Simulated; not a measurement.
# Ag2Cr2I4, r2SCAN with spin-orbit coupling: a self-consistent calculation at fixed positions

Program: an electronic-structure code (development build), plane waves with its own PAW datasets. The cell is a known structure type with other elements put in, at an estimated volume. It was generated, and needn't be a real material.

## Input

Lengths are in Å, energies in eV and positions fractional. Keys for the starting density, mixing and convergence are left out.

```yaml
crystal:
  lattice:
    - [0.0, -2.393023, 7.961091]
    - [4.144834, -4.786035, -7.961091]
    - [-2.072417, -3.589529, 0.0]
  atoms:
    - { symbol: Ag, position: [0.38225, 0.92355, 0.8471] }
    - { symbol: Ag, position: [0.88225, 0.42355, 0.8471] }
    - { symbol: Cr, position: [0.0, 0.0, 0.0], spin: 3, spin_axis: [-0.5, -0.86603, 0.0] }
    - { symbol: Cr, position: [0.5, 0.5, 0.0], spin: -3, spin_axis: [-0.5, -0.86603, 0.0] }
    - { symbol: I, position: [0.1735, 0.3653, 0.7306] }
    - { symbol: I, position: [0.6735, 0.8653, 0.7306] }
    - { symbol: I, position: [0.33375, 0.13325, 0.2665] }
    - { symbol: I, position: [0.83375, 0.63325, 0.2665] }
kpoints:
  mp_grid: { grid: [3, 3, 5], shift: [0.5, 0.0, 0.5] }
magnetization:
  noncollinear: true
  spin_orbit: true
scf:
  occupations: { method: fermi_dirac }
hamiltonian:
  pseudopotentials: { kind: paw_fr }
  xc: r2scan
basis:
  ecutwfc: 500
```

## Result

- Free energy: -52020.5226 eV per cell, -6502.5653 eV per atom (its zero depends on the PAW datasets)
- Energy extrapolated to zero smearing: -52020.4975 eV per cell
- Valence electrons: 134
- k-points at the start of the run: 45
- Spin: spinor wavefunctions
- Total spin moment of the cell: about (0.0, 0.0, 0.0) μB

Electrons near each atom are the smooth valence density's integral over a sphere (radii in Å: Ag 1.40, Cr 1.40, I 1.40). The spheres may overlap, only waves up to 11 Å⁻¹ are summed, and the values aren't ionic charges. The spin moments are the program's own, under a smooth weight round each atom that overlaps its neighbours', so an atom can show some of a neighbour's spin and they needn't add up to the total.

| Atom | Electrons | Spin moment (x, y, z), μB |
|---|---|---|
| Ag 1 | 17.86 | 0.00, 0.00, 0.00 |
| Ag 2 | 17.86 | 0.00, 0.00, 0.00 |
| Cr 3 | 13.03 | -1.87, -3.24, 0.00 |
| Cr 4 | 13.03 | 1.87, 3.24, 0.00 |
| I 5 | 15.18 | 0.00, 0.01, 0.00 |
| I 6 | 15.18 | 0.00, -0.01, 0.00 |
| I 7 | 15.15 | 0.00, -0.01, 0.00 |
| I 8 | 15.15 | 0.00, 0.01, 0.00 |

Long-wave Fourier components of the smooth valence density, as its integral over the cell times exp(-iG·r), in electrons:

| h k l | d, Å | Re | Im |
|---|---|---|---|
| 1 -1 0 | 7.961 | 12.4 | -9.62 |
| 2 -2 0 | 3.981 | 9.09 | 16.9 |
| 0 0 1 | 3.550 | 31.7 | 23.0 |
| 0 2 0 | 3.550 | 31.7 | 23.0 |
| 1 1 1 | 3.550 | 31.7 | -23.0 |
| 1 1 0 | 3.438 | -32.9 | -25.1 |
| 1 -1 1 | 3.438 | -32.9 | -25.1 |
| 0 2 1 | 3.438 | -32.9 | 25.1 |
| 1 -3 0 | 3.076 | 36.7 | 15.3 |
| 1 -1 -1 | 3.076 | 36.7 | 15.3 |
| 2 0 1 | 3.076 | 36.7 | 15.3 |
| 2 0 0 | 2.870 | -0.08 | 25.4 |
| 2 -2 1 | 2.870 | -0.09 | 25.4 |
| 1 -3 -1 | 2.870 | -0.09 | 25.4 |

This state isn't known to be the ground state.
